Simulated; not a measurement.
# Cu2O4Cs2, r2SCAN +U: a self-consistent calculation at fixed positions

Program: an electronic-structure code (development build), plane waves with its own PAW datasets. The cell matches entry 1527507 of the Crystallography Open Database, at 1.010 times its volume per atom.

## Input

Lengths are in Å, energies in eV and positions fractional. Keys for the starting density, mixing and convergence are left out.

```yaml
crystal:
  lattice:
    - [2.61843092, 6.11468831, 0.0]
    - [2.61843092, -6.11468831, 0.0]
    - [0.0, 0.0, -5.4475402]
  atoms:
    - { symbol: Cu, position: [0.0, 0.0, 0.75] }
    - { symbol: Cu, position: [0.0, 0.0, 0.25] }
    - { symbol: O, position: [0.103, 0.897, 0.0] }
    - { symbol: O, position: [0.897, 0.103, 0.5] }
    - { symbol: O, position: [0.897, 0.103, 0.0] }
    - { symbol: O, position: [0.103, 0.897, 0.5] }
    - { symbol: Cs, position: [0.319, 0.681, 0.75] }
    - { symbol: Cs, position: [0.681, 0.319, 0.25] }
kpoints:
  mp_grid: { grid: [4, 4, 4], shift: [0.0, 0.0, 0.5] }
magnetization:
  spin_polarized: true
scf:
  occupations: { method: fermi_dirac }
hamiltonian:
  pseudopotentials: { kind: paw }
  xc: r2scan
  hubbard:
    projectors: all-electron-ortho-atomic
    sites: [{ species: Cu, l: d, u_eff: 3.42 }]
basis:
  ecutwfc: 500
```

## Result

- Free energy: -26905.3928 eV per cell, -3363.1741 eV per atom (its zero depends on the PAW datasets)
- Energy extrapolated to zero smearing: -26905.3925 eV per cell
- Valence electrons: 80
- k-points at the start of the run: 14
- Spin: collinear, with every site's spin moment under 0.01 μB

Electrons near each atom are the smooth valence density's integral over a sphere (radii in Å: Cu 1.40, O 0.95, Cs 1.40). The spheres may overlap, only waves up to 11 Å⁻¹ are summed, and the values aren't ionic charges.

| Atom | Electrons |
|---|---|
| Cu 1 | 19.70 |
| Cu 2 | 19.70 |
| O 3 | 5.62 |
| O 4 | 5.62 |
| O 5 | 5.62 |
| O 6 | 5.62 |
| Cs 7 | 6.71 |
| Cs 8 | 6.71 |

Long-wave Fourier components of the smooth valence density, as its integral over the cell times exp(-iG·r), in electrons:

| h k l | d, Å | Re | Im |
|---|---|---|---|
| 1 -1 0 | 6.115 | 32.6 | 0.00 |
| 0 1 0 | 4.814 | 46.4 | 0.00 |
| 1 0 0 | 4.814 | 46.4 | 0.00 |
| 1 -1 1 | 4.067 | -7.35 | 0.00 |
| 1 -1 -1 | 4.067 | 7.35 | 0.00 |
| 0 1 1 | 3.607 | -7.50 | 0.00 |
| 0 1 -1 | 3.607 | 7.50 | 0.00 |
| 1 0 1 | 3.607 | 7.50 | 0.00 |
| 1 0 -1 | 3.607 | -7.50 | 0.00 |
| 1 -2 0 | 3.217 | 29.3 | 0.00 |
| 2 -1 0 | 3.217 | 29.3 | 0.00 |
| 2 -2 0 | 3.057 | 12.2 | 0.00 |
| 1 -2 1 | 2.770 | -1.32 | 0.00 |
| 1 -2 -1 | 2.770 | 1.32 | 0.00 |

This state isn't known to be the ground state.
